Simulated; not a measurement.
# Ga3Y, a composed functional: a self-consistent calculation at fixed positions

Program: an electronic-structure code (development build), plane waves with its own PAW datasets. The cell is a known structure type with other elements put in, then strained and with its atoms displaced. It was generated, and needn't be a real material.

## Input

Lengths are in Å, energies in eV and positions fractional. Keys for the starting density, mixing and convergence are left out.

```yaml
crystal:
  lattice:
    - [4.368251, -0.106403, -0.007411]
    - [-0.106403, 4.273945, -0.045763]
    - [-0.007411, -0.045763, 4.314434]
  atoms:
    - { symbol: Ga, position: [0.99304, 0.530728, 0.469675] }
    - { symbol: Ga, position: [0.528675, 0.936764, 0.592354] }
    - { symbol: Ga, position: [0.479255, 0.549461, 0.034856] }
    - { symbol: "Y", position: [0.016494, 0.992756, 0.018035] }
kpoints:
  mp_grid: { grid: [4, 4, 4], shift: [0.0, 0.0, 0.0] }
magnetization:
  spin_polarized: false
scf:
  occupations: { method: fermi_dirac }
  lower_state_search: "off"
hamiltonian:
  pseudopotentials: { kind: paw }
  xc: { exchange: { b88: 0.78, slater: 0.22 }, correlation: pbe }
basis:
  ecutwfc: 420
```

## Result

- Free energy: -15127.4736 eV per cell, -3781.8684 eV per atom (its zero depends on the PAW datasets)
- Energy extrapolated to zero smearing: -15127.4490 eV per cell
- Valence electrons: 50
- k-points at the start of the run: 36
- Spin: not polarised

Electrons near each atom are the smooth valence density's integral over a sphere (radii in Å: Ga 1.40, Y 1.40). The spheres may overlap, only waves up to 11 Å⁻¹ are summed, and the values aren't ionic charges.

| Atom | Electrons |
|---|---|
| Ga 1 | 11.99 |
| Ga 2 | 12.04 |
| Ga 3 | 12.04 |
| Y 4 | 8.98 |

Long-wave Fourier components of the smooth valence density, as its integral over the cell times exp(-iG·r), in electrons:

| h k l | d, Å | Re | Im |
|---|---|---|---|
| 1 0 0 | 4.364 | -3.07 | 0.22 |
| 0 0 1 | 4.314 | -1.67 | 0.69 |
| 0 1 0 | 4.269 | -3.45 | 9.74 |
| 1 -1 0 | 3.130 | -3.00 | 6.02 |
| 1 0 -1 | 3.074 | -3.93 | 1.84 |
| 0 1 -1 | 3.067 | -0.50 | -9.34 |
| 1 0 1 | 3.062 | -6.24 | -8.80 |
| 0 1 1 | 3.002 | -2.51 | 5.92 |
| 1 1 0 | 2.979 | -3.75 | -2.49 |
| 1 -1 1 | 2.549 | 22.8 | -3.38 |
| 1 -1 -1 | 2.518 | 26.9 | 5.26 |
| 1 1 -1 | 2.472 | 25.3 | 3.59 |
| 1 1 1 | 2.431 | 26.6 | -6.28 |
| 2 0 0 | 2.182 | 24.6 | -0.73 |

This state isn't known to be the ground state.
